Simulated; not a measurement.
# B4Ta2, r2SCAN with spin-orbit coupling: a self-consistent calculation at fixed positions

Program: an electronic-structure code (development build), plane waves with its own PAW datasets. The cell is strained, with displaced atoms. It was generated, and needn't be a real material.

## Input

Lengths are in Å, energies in eV and positions fractional. Keys for the starting density, mixing and convergence are left out.

```yaml
crystal:
  lattice:
    - [4.618956, 2.665157, -0.062574]
    - [-1.553194, 2.688612, 0.056512]
    - [-0.064077, 0.033229, 3.305452]
  atoms:
    - { symbol: B, position: [0.160458, 0.489498, 0.490202] }
    - { symbol: B, position: [0.663305, 0.985451, 0.48185] }
    - { symbol: B, position: [0.333121, 0.002005, 0.508114] }
    - { symbol: B, position: [0.836417, 0.502925, 0.504433] }
    - { symbol: Ta, position: [0.005107, 0.989225, 0.98999] }
    - { symbol: Ta, position: [0.497587, 0.496944, 0.001862] }
kpoints:
  mp_grid: { grid: [4, 6, 5], shift: [0.5, 0.5, 0.0] }
magnetization:
  noncollinear: true
  spin_orbit: true
scf:
  occupations: { method: fermi_dirac }
hamiltonian:
  pseudopotentials: { kind: paw_fr }
  xc: r2scan
basis:
  ecutwfc: 500
```

## Result

- Free energy: -20471.0157 eV per cell, -3411.8359 eV per atom (its zero depends on the PAW datasets)
- Energy extrapolated to zero smearing: -20470.9913 eV per cell
- Valence electrons: 38
- k-points at the start of the run: 60
- Spin: spinor wavefunctions, with every site's spin moment under 0.01 μB

Electrons near each atom are the smooth valence density's integral over a sphere (radii in Å: B 1.15, Ta 1.40). The spheres may overlap, only waves up to 11 Å⁻¹ are summed, and the values aren't ionic charges.

| Atom | Electrons |
|---|---|
| B 1 | 3.50 |
| B 2 | 3.45 |
| B 3 | 3.47 |
| B 4 | 3.47 |
| Ta 5 | 11.64 |
| Ta 6 | 11.62 |

Long-wave Fourier components of the smooth valence density, as the integral over the cell of the density times exp(-iG·r), in electrons:

| h k l | d, Å | Re | Im |
|---|---|---|---|
| 1 0 0 | 5.332 | 0.08 | -0.50 |
| 0 0 1 | 3.303 | 8.34 | 0.22 |
| 0 1 0 | 3.103 | -0.02 | 0.39 |
| 1 0 -1 | 2.838 | -0.17 | -0.80 |
| 1 0 1 | 2.779 | 0.03 | 0.20 |
| 1 1 0 | 2.682 | 8.71 | 0.28 |
| 1 -1 0 | 2.682 | 9.09 | -0.55 |
| 2 0 0 | 2.666 | 9.10 | -0.25 |
| 0 1 1 | 2.304 | -0.02 | 0.51 |
| 0 1 -1 | 2.222 | 0.01 | -0.12 |
| 1 -1 -1 | 2.128 | 8.91 | -0.65 |
| 1 1 1 | 2.103 | 9.24 | 0.57 |
| 2 0 -1 | 2.099 | 8.92 | -0.33 |
| 1 1 -1 | 2.062 | 8.51 | 0.09 |

This state isn't known to be the ground state.
